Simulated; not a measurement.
# GdInPd2, a composed functional: a self-consistent calculation at fixed positions

Program: an electronic-structure code (development build), plane waves with its own PAW datasets. The cell is strained, with displaced atoms. It was generated, and needn't be a real material.

## Input

Lengths are in Å, energies in eV and positions fractional. Keys for the starting density, mixing and convergence are left out.

```yaml
crystal:
  lattice:
    - [0.010275, 3.392385, 3.307982]
    - [3.260103, -0.033442, 3.351699]
    - [3.119651, 3.29565, 0.10701]
  atoms:
    - { symbol: Gd, position: [0.526234, 0.476054, 0.485665], spin: 7.0 }
    - { symbol: In, position: [0.067911, 0.983368, 0.963385] }
    - { symbol: Pd, position: [0.256215, 0.261409, 0.246446], spin: 1.0 }
    - { symbol: Pd, position: [0.770769, 0.745172, 0.795474], spin: 1.0 }
kpoints:
  mp_grid: { grid: [3, 3, 3], shift: [0, 0, 0] }
magnetization:
  spin_polarized: true
scf:
  occupations: { method: fermi_dirac }
hamiltonian:
  pseudopotentials: { kind: paw }
  xc:
    exchange: pbe
    correlation: pbe
    exx: { coeff: 0.432, omega: 0.311 }
basis:
  ecutwfc: 420
```

## Result

The hybrid ran on the mesh above. Its free energy and density were then corrected to a 5×5×5 mesh, by adding the change that a PBE run showed between the two meshes.

- Free energy: -28898.9040 eV per cell, -7224.7260 eV per atom (its zero depends on the PAW datasets)
- Valence electrons: 67
- k-points at the start of the run: 14
- Spin: collinear
- Total spin moment of the cell: about 7.5 μB

Electrons near each atom are the smooth valence density's integral over a sphere (radii in Å: Gd 1.40, In 1.40, Pd 1.40). The spheres may overlap, only waves up to 11 Å⁻¹ are summed, and the values aren't ionic charges. The spin moments are the program's own, from other spheres that don't overlap.

| Atom | Electrons | Spin moment, μB |
|---|---|---|
| Gd 1 | 15.93 | 7.07 |
| In 2 | 11.71 | 0.04 |
| Pd 3 | 17.59 | 0.07 |
| Pd 4 | 17.61 | 0.05 |

Long-wave Fourier components of the smooth valence density, as its integral over the cell times exp(-iG·r), in electrons:

| h k l | d, Å | Re | Im |
|---|---|---|---|
| 0 1 0 | 3.864 | -4.69 | -0.90 |
| 1 1 1 | 3.809 | -7.29 | -0.81 |
| 1 0 0 | 3.789 | -2.72 | -1.83 |
| 0 0 1 | 3.644 | 0.67 | 0.39 |
| 1 0 1 | 3.358 | -4.89 | 2.90 |
| 1 1 0 | 3.273 | -6.05 | -0.13 |
| 0 1 1 | 3.180 | -6.01 | 8.95 |
| 2 1 1 | 2.368 | 30.5 | -9.43 |
| 1 -1 0 | 2.357 | 31.2 | -6.67 |
| 1 2 1 | 2.337 | 31.3 | -2.78 |
| 0 1 -1 | 2.320 | 31.3 | 1.74 |
| 1 1 2 | 2.264 | 28.8 | -4.04 |
| 1 0 -1 | 2.229 | 28.8 | -4.44 |
| 2 0 1 | 2.035 | -6.10 | -0.18 |

This state isn't known to be the ground state.
